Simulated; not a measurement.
# S4PtIn2, a composed functional: a self-consistent calculation at fixed positions

Program: an electronic-structure code (development build), plane waves with its own PAW datasets. The cell is a known structure type with other elements put in, at an estimated volume. It was generated, and needn't be a real material.

## Input

Lengths are in Å, energies in eV and positions fractional. Keys for the starting density, mixing and convergence are left out.

```yaml
crystal:
  lattice:
    - [3.873406, 0.0, 0.0]
    - [-1.936703, 3.35447, 0.0]
    - [-1.936703, 1.118157, 12.428433]
  atoms:
    - { symbol: S, position: [0.459, 0.541, 0.377] }
    - { symbol: S, position: [0.294, 0.706, 0.882] }
    - { symbol: S, position: [0.872, 0.128, 0.616] }
    - { symbol: S, position: [0.04, 0.96, 0.12] }
    - { symbol: Pt, position: [0.396, 0.604, 0.188] }
    - { symbol: In, position: [0.166, 0.834, 0.498] }
    - { symbol: In, position: [0.937, 0.063, 0.811] }
kpoints:
  mp_grid: { grid: [3, 3, 1], shift: [0, 0, 0] }
magnetization:
  spin_polarized: false
scf:
  occupations: { method: fermi_dirac }
hamiltonian:
  pseudopotentials: { kind: paw }
  xc:
    exchange: pbe
    correlation: pbe
    exx: { coeff: 0.45, omega: 0.12 }
basis:
  ecutwfc: 420
```

## Result

The hybrid ran on the mesh above. Its free energy and density were then corrected to a 5×5×2 mesh, by adding the change that a PBE run showed between the two meshes.

- Free energy: -27351.2538 eV per cell, -3907.3220 eV per atom (its zero depends on the PAW datasets)
- Valence electrons: 68
- k-points at the start of the run: 4
- Spin: not polarised

Electrons near each atom are the smooth valence density's integral over a sphere (radii in Å: S 1.32, Pt 1.40, In 1.40). The spheres may overlap, only waves up to 11 Å⁻¹ are summed, and the values aren't ionic charges.

| Atom | Electrons |
|---|---|
| S 1 | 5.37 |
| S 2 | 5.47 |
| S 3 | 5.42 |
| S 4 | 5.35 |
| Pt 5 | 17.03 |
| In 6 | 11.26 |
| In 7 | 11.61 |

Long-wave Fourier components of the smooth valence density, as its integral over the cell times exp(-iG·r), in electrons:

| h k l | d, Å | Re | Im |
|---|---|---|---|
| 0 0 1 | 12.428 | -1.16 | -5.09 |
| 0 0 2 | 6.214 | -6.67 | -3.26 |
| 0 0 3 | 4.143 | -30.2 | 1.46 |
| 1 0 0 | 3.341 | 3.54 | -13.5 |
| 1 -1 -1 | 3.341 | 3.54 | 13.5 |
| 0 1 0 | 3.341 | 3.54 | 13.5 |
| 1 0 -1 | 3.301 | 7.27 | -14.8 |
| 1 -1 0 | 3.301 | 7.27 | 14.9 |
| 0 1 1 | 3.301 | 7.27 | 14.8 |
| 0 1 -1 | 3.156 | -12.4 | -17.5 |
| 1 0 1 | 3.156 | -12.4 | 17.5 |
| 1 -1 -2 | 3.156 | -12.4 | -17.5 |
| 0 0 4 | 3.107 | -2.72 | 3.46 |
| 0 1 2 | 3.059 | 7.10 | 7.40 |

This state isn't known to be the ground state.
